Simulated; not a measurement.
# Ge8Pt4Ho4, PBE: a self-consistent calculation at fixed positions

Program: an electronic-structure code (development build), plane waves with its own PAW datasets. The cell is strained, with displaced atoms. It was generated, and needn't be a real material.

## Input

Lengths are in Å, energies in eV and positions fractional. Keys for the starting density, mixing and convergence are left out.

```yaml
crystal:
  lattice:
    - [-0.121799, 8.252691, -0.180831]
    - [4.247125, -0.060074, -0.225581]
    - [2.48765, 4.264339, -8.437215]
  atoms:
    - { symbol: Ge, position: [0.435015, 0.434994, 0.140606] }
    - { symbol: Ge, position: [0.565927, 0.574606, 0.862042] }
    - { symbol: Pt, position: [0.617814, 0.342876, 0.290556] }
    - { symbol: Pt, position: [0.114015, 0.346171, 0.295669] }
    - { symbol: Pt, position: [0.402445, 0.646346, 0.703722] }
    - { symbol: Pt, position: [0.895853, 0.652099, 0.697928] }
    - { symbol: Ho, position: [0.20356, 0.19859, 0.596551] }
    - { symbol: Ho, position: [0.794029, 0.778632, 0.409009] }
    - { symbol: Ge, position: [0.094585, 0.581965, 0.837965] }
    - { symbol: Ge, position: [0.946981, 0.445838, 0.134007] }
    - { symbol: Ho, position: [0.242521, 0.996065, 0.0039] }
    - { symbol: Ho, position: [0.766184, 0.004573, 0.99558] }
    - { symbol: Ge, position: [0.551894, 0.203193, 0.596946] }
    - { symbol: Ge, position: [0.850454, 0.18963, 0.603817] }
    - { symbol: Ge, position: [0.447776, 0.809613, 0.393849] }
    - { symbol: Ge, position: [0.155096, 0.788735, 0.395119] }
kpoints:
  mp_grid: { grid: [3, 5, 3], shift: [0.0, 0.5, 0.0] }
magnetization:
  spin_polarized: false
scf:
  occupations: { method: fermi_dirac }
  lower_state_search: "off"
hamiltonian:
  pseudopotentials: { kind: paw }
  xc: pbe
basis:
  ecutwfc: 420
```

## Result

- Free energy: -129730.2212 eV per cell, -8108.1388 eV per atom (its zero depends on the PAW datasets)
- Energy extrapolated to zero smearing: -129728.8691 eV per cell
- Valence electrons: 268
- k-points at the start of the run: 23
- Spin: not polarised

Electrons near each atom are the smooth valence density's integral over a sphere (radii in Å: Ge 1.40, Pt 1.40, Ho 1.40). The spheres may overlap, only waves up to 11 Å⁻¹ are summed, and the values aren't ionic charges.

| Atom | Electrons |
|---|---|
| Ge 1 | 13.35 |
| Ge 2 | 13.32 |
| Pt 3 | 17.34 |
| Pt 4 | 17.39 |
| Pt 5 | 17.47 |
| Pt 6 | 17.37 |
| Ho 7 | 19.17 |
| Ho 8 | 19.16 |
| Ge 9 | 13.52 |
| Ge 10 | 13.35 |
| Ho 11 | 18.97 |
| Ho 12 | 18.92 |
| Ge 13 | 13.46 |
| Ge 14 | 13.44 |
| Ge 15 | 13.40 |
| Ge 16 | 13.45 |

Long-wave Fourier components of the smooth valence density, as its integral over the cell times exp(-iG·r), in electrons:

| h k l | d, Å | Re | Im |
|---|---|---|---|
| 0 0 1 | 8.194 | -22.0 | 0.83 |
| 1 0 1 | 7.500 | 2.57 | -1.03 |
| 1 0 0 | 7.236 | 3.11 | -2.38 |
| 1 0 2 | 4.650 | -2.32 | 0.45 |
| 1 0 -1 | 4.463 | -2.57 | -1.95 |
| 0 1 1 | 4.203 | -16.5 | 0.51 |
| 2 0 1 | 4.122 | -22.2 | 1.57 |
| 0 0 2 | 4.097 | 1.22 | -2.72 |
| 0 1 0 | 3.994 | -17.3 | 2.43 |
| 1 -1 0 | 3.812 | 6.70 | 0.10 |
| 2 0 2 | 3.750 | -1.50 | -1.24 |
| 1 1 1 | 3.714 | 9.07 | 3.20 |
| 2 0 0 | 3.618 | -8.75 | -2.90 |
| 1 -1 -1 | 3.559 | 0.47 | -0.09 |

This state isn't known to be the ground state.
